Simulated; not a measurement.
# Ca2Sb2Cu2, HSE06: a self-consistent calculation at fixed positions

Program: an electronic-structure code (development build), plane waves with its own PAW datasets. The cell is strained, with displaced atoms. It was generated, and needn't be a real material.

## Input

Lengths are in Å, energies in eV and positions fractional. Keys for the starting density, mixing and convergence are left out.

```yaml
crystal:
  lattice:
    - [4.524041, 0.001809, -0.018753]
    - [-2.260454, 3.861555, 0.023813]
    - [-0.034321, 0.030508, 8.266861]
  atoms:
    - { symbol: Ca, position: [0.00637, 0.987358, 0.00462] }
    - { symbol: Ca, position: [0.021257, 0.994978, 0.506824] }
    - { symbol: Sb, position: [0.343227, 0.678272, 0.742794] }
    - { symbol: Sb, position: [0.64774, 0.32169, 0.278216] }
    - { symbol: Cu, position: [0.369984, 0.667911, 0.250132], spin: 1.0 }
    - { symbol: Cu, position: [0.661613, 0.32128, 0.739722], spin: 1.0 }
kpoints:
  mp_grid: { grid: [3, 3, 1], shift: [0, 0, 0] }
magnetization:
  spin_polarized: true
scf:
  occupations: { method: fermi_dirac }
hamiltonian:
  pseudopotentials: { kind: paw }
  xc: hse06
basis:
  ecutwfc: 420
```

## Result

The hybrid ran on the mesh above. Its free energy and density were then corrected to a 5×5×2 mesh, by adding the change that a PBE run showed between the two meshes.

- Free energy: -29865.6106 eV per cell, -4977.6018 eV per atom (its zero depends on the PAW datasets)
- Valence electrons: 88
- k-points at the start of the run: 5
- Spin: collinear, with every site's spin moment under 0.01 μB

Electrons near each atom are the smooth valence density's integral over a sphere (radii in Å: Ca 1.40, Sb 1.40, Cu 1.40). The spheres may overlap, only waves up to 11 Å⁻¹ are summed, and the values aren't ionic charges.

| Atom | Electrons |
|---|---|
| Ca 1 | 8.29 |
| Ca 2 | 8.41 |
| Sb 3 | 13.31 |
| Sb 4 | 13.32 |
| Cu 5 | 18.57 |
| Cu 6 | 18.56 |

Long-wave Fourier components of the smooth valence density, as the integral over the cell of the density times exp(-iG·r), in electrons:

| h k l | d, Å | Re | Im |
|---|---|---|---|
| 0 0 1 | 8.267 | -4.29 | 0.28 |
| 0 0 2 | 4.133 | -40.3 | -0.22 |
| 1 0 0 | 3.905 | -18.7 | 0.41 |
| 1 -1 0 | 3.902 | -10.7 | -0.42 |
| 0 1 0 | 3.862 | -11.0 | 0.24 |
| 1 -1 -1 | 3.544 | -8.87 | 6.58 |
| 1 0 -1 | 3.536 | 10.1 | -4.24 |
| 1 0 1 | 3.526 | -6.30 | 1.63 |
| 1 -1 1 | 3.514 | 12.1 | -1.91 |
| 0 1 1 | 3.509 | 10.9 | 3.37 |
| 0 1 -1 | 3.489 | -8.22 | 1.41 |
| 1 -1 -2 | 2.853 | 28.7 | -2.65 |
| 1 0 -2 | 2.843 | 38.7 | -0.71 |
| 1 0 2 | 2.834 | 35.6 | -3.02 |

This state isn't known to be the ground state.
